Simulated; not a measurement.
# Br10La3Ir2, PBE: a self-consistent calculation at fixed positions

Program: an electronic-structure code (development build), plane waves with its own PAW datasets. The cell is a known structure type with other elements put in, then strained and with its atoms displaced. It was generated, and needn't be a real material.

## Input

Lengths are in Å, energies in eV and positions fractional. Keys for the starting density, mixing and convergence are left out.

```yaml
crystal:
  lattice:
    - [5.063414, 4.994015, 0.098851]
    - [5.170904, -5.101983, 0.353537]
    - [3.59108, 0.166267, -7.953198]
  atoms:
    - { symbol: Br, position: [0.619313, 0.64557, 0.547653] }
    - { symbol: Br, position: [0.329896, 0.343357, 0.450047] }
    - { symbol: Br, position: [0.842873, 0.864143, 0.734837] }
    - { symbol: Br, position: [0.038336, 0.099434, 0.299184] }
    - { symbol: La, position: [0.287433, 0.723696, 0.499341] }
    - { symbol: La, position: [0.719911, 0.280852, 0.500088] }
    - { symbol: Br, position: [0.390557, 0.900284, 0.752234] }
    - { symbol: Br, position: [0.127144, 0.600216, 0.202832] }
    - { symbol: Br, position: [0.592344, 0.111771, 0.200929] }
    - { symbol: Br, position: [0.845678, 0.395066, 0.817135] }
    - { symbol: La, position: [0.995521, 0.007206, 0.004347] }
    - { symbol: Ir, position: [0.669115, 0.603511, 0.803709] }
    - { symbol: Ir, position: [0.389809, 0.378259, 0.155313] }
    - { symbol: Br, position: [0.679332, 0.619595, 0.111007] }
    - { symbol: Br, position: [0.341904, 0.274582, 0.900659] }
kpoints:
  mp_grid: { grid: [3, 3, 3], shift: [0.0, 0.0, 0.5] }
magnetization:
  spin_polarized: false
scf:
  occupations: { method: fermi_dirac }
  lower_state_search: "off"
hamiltonian:
  pseudopotentials: { kind: paw }
  xc: pbe
basis:
  ecutwfc: 420
```

## Result

- Free energy: -70459.9850 eV per cell, -4697.3323 eV per atom (its zero depends on the PAW datasets)
- Energy extrapolated to zero smearing: -70459.8409 eV per cell
- Valence electrons: 137
- k-points at the start of the run: 14
- Spin: not polarised

Electrons near each atom are the smooth valence density's integral over a sphere (radii in Å: Br 1.40, La 1.40, Ir 1.40). The spheres may overlap, only waves up to 11 Å⁻¹ are summed, and the values aren't ionic charges.

| Atom | Electrons |
|---|---|
| Br 1 | 6.55 |
| Br 2 | 6.28 |
| Br 3 | 6.56 |
| Br 4 | 6.16 |
| La 5 | 8.25 |
| La 6 | 8.15 |
| Br 7 | 6.13 |
| Br 8 | 6.16 |
| Br 9 | 6.21 |
| Br 10 | 7.10 |
| La 11 | 8.14 |
| Ir 12 | 16.96 |
| Ir 13 | 16.05 |
| Br 14 | 6.13 |
| Br 15 | 6.13 |

Long-wave Fourier components of the smooth valence density, as its integral over the cell times exp(-iG·r), in electrons:

| h k l | d, Å | Re | Im |
|---|---|---|---|
| 0 0 1 | 8.097 | 6.78 | 1.35 |
| 0 1 0 | 7.057 | -21.3 | -3.28 |
| 1 0 0 | 6.787 | -20.1 | 6.76 |
| 1 0 1 | 6.191 | -20.2 | 0.77 |
| 0 1 1 | 6.099 | -21.7 | -5.72 |
| 1 -1 0 | 5.043 | 29.9 | -7.54 |
| 1 1 1 | 4.989 | 22.5 | -2.76 |
| 0 1 -1 | 4.779 | 19.0 | -4.64 |
| 1 1 0 | 4.754 | 11.2 | -1.69 |
| 1 0 -1 | 4.572 | 24.0 | 2.20 |
| 1 -1 1 | 4.378 | 28.0 | -6.51 |
| 1 -1 -1 | 4.188 | 13.6 | -7.16 |
| 1 0 2 | 4.049 | -2.08 | 0.91 |
| 0 0 2 | 4.048 | -9.50 | -4.05 |

This state isn't known to be the ground state.
